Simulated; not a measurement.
# NaRhRb2F6, PBE: a self-consistent calculation at fixed positions

Program: an electronic-structure code (development build), plane waves with its own PAW datasets. The cell is disordered. It was generated, and needn't be a real material.

## Input

Lengths are in Å, energies in eV and positions fractional. Keys for the starting density, mixing and convergence are left out.

```yaml
crystal:
  lattice:
    - [5.66126, 0.014606, 0.338574]
    - [-0.188859, 5.219028, -1.285015]
    - [-0.967751, -0.743763, 5.515276]
  atoms:
    - { symbol: Na, position: [0.066683, 0.413847, 0.872919] }
    - { symbol: Rh, position: [0.627074, 0.408123, 0.201534] }
    - { symbol: Rb, position: [0.730825, 0.853369, 0.81765] }
    - { symbol: Rb, position: [0.371312, 0.935005, 0.320351] }
    - { symbol: F, position: [0.913251, 0.425631, 0.488364] }
    - { symbol: F, position: [0.845628, 0.11495, 0.308789] }
    - { symbol: F, position: [0.464169, 0.442953, 0.84231] }
    - { symbol: F, position: [0.266677, 0.424326, 0.549815] }
    - { symbol: F, position: [0.139796, 0.106204, 0.024128] }
    - { symbol: F, position: [0.913266, 0.801729, 0.240688] }
kpoints:
  mp_grid: { grid: [3, 4, 4], shift: [0.5, 0.0, 0.5] }
magnetization:
  spin_polarized: false
scf:
  occupations: { method: fermi_dirac }
  lower_state_search: "off"
hamiltonian:
  pseudopotentials: { kind: paw }
  xc: pbe
basis:
  ecutwfc: 420
```

## Result

- Free energy: -19267.4552 eV per cell, -1926.7455 eV per atom (its zero depends on the PAW datasets)
- Energy extrapolated to zero smearing: -19267.3248 eV per cell
- Valence electrons: 86
- k-points at the start of the run: 24
- Spin: not polarised

Electrons near each atom are the smooth valence density's integral over a sphere (radii in Å: Na 1.40, Rh 1.40, Rb 1.40, F 0.96). The spheres may overlap, only waves up to 11 Å⁻¹ are summed, and the values aren't ionic charges.

| Atom | Electrons |
|---|---|
| Na 1 | 8.42 |
| Rh 2 | 15.85 |
| Rb 3 | 7.54 |
| Rb 4 | 7.53 |
| F 5 | 6.68 |
| F 6 | 6.66 |
| F 7 | 6.64 |
| F 8 | 6.62 |
| F 9 | 6.69 |
| F 10 | 6.64 |

Long-wave Fourier components of the smooth valence density, as its integral over the cell times exp(-iG·r), in electrons:

| h k l | d, Å | Re | Im |
|---|---|---|---|
| 1 0 0 | 5.610 | 3.49 | 7.97 |
| 0 0 1 | 5.229 | 5.16 | -14.5 |
| 0 1 0 | 5.006 | -14.2 | -14.2 |
| 0 1 -1 | 4.530 | 4.89 | 7.14 |
| 1 0 -1 | 4.122 | -14.0 | -1.35 |
| 1 -1 0 | 3.922 | 10.7 | -0.26 |
| 1 1 -1 | 3.587 | 10.7 | 16.0 |
| 1 0 1 | 3.585 | 11.0 | 1.34 |
| 1 1 0 | 3.573 | 2.73 | -0.73 |
| 1 -1 1 | 3.465 | -6.18 | -1.58 |
| 0 1 1 | 3.098 | 1.29 | -10.1 |
| 1 -1 -1 | 2.889 | 28.8 | -7.70 |
| 2 0 0 | 2.805 | 1.72 | -0.03 |
| 0 1 -2 | 2.766 | -2.80 | -9.80 |

This state isn't known to be the ground state.
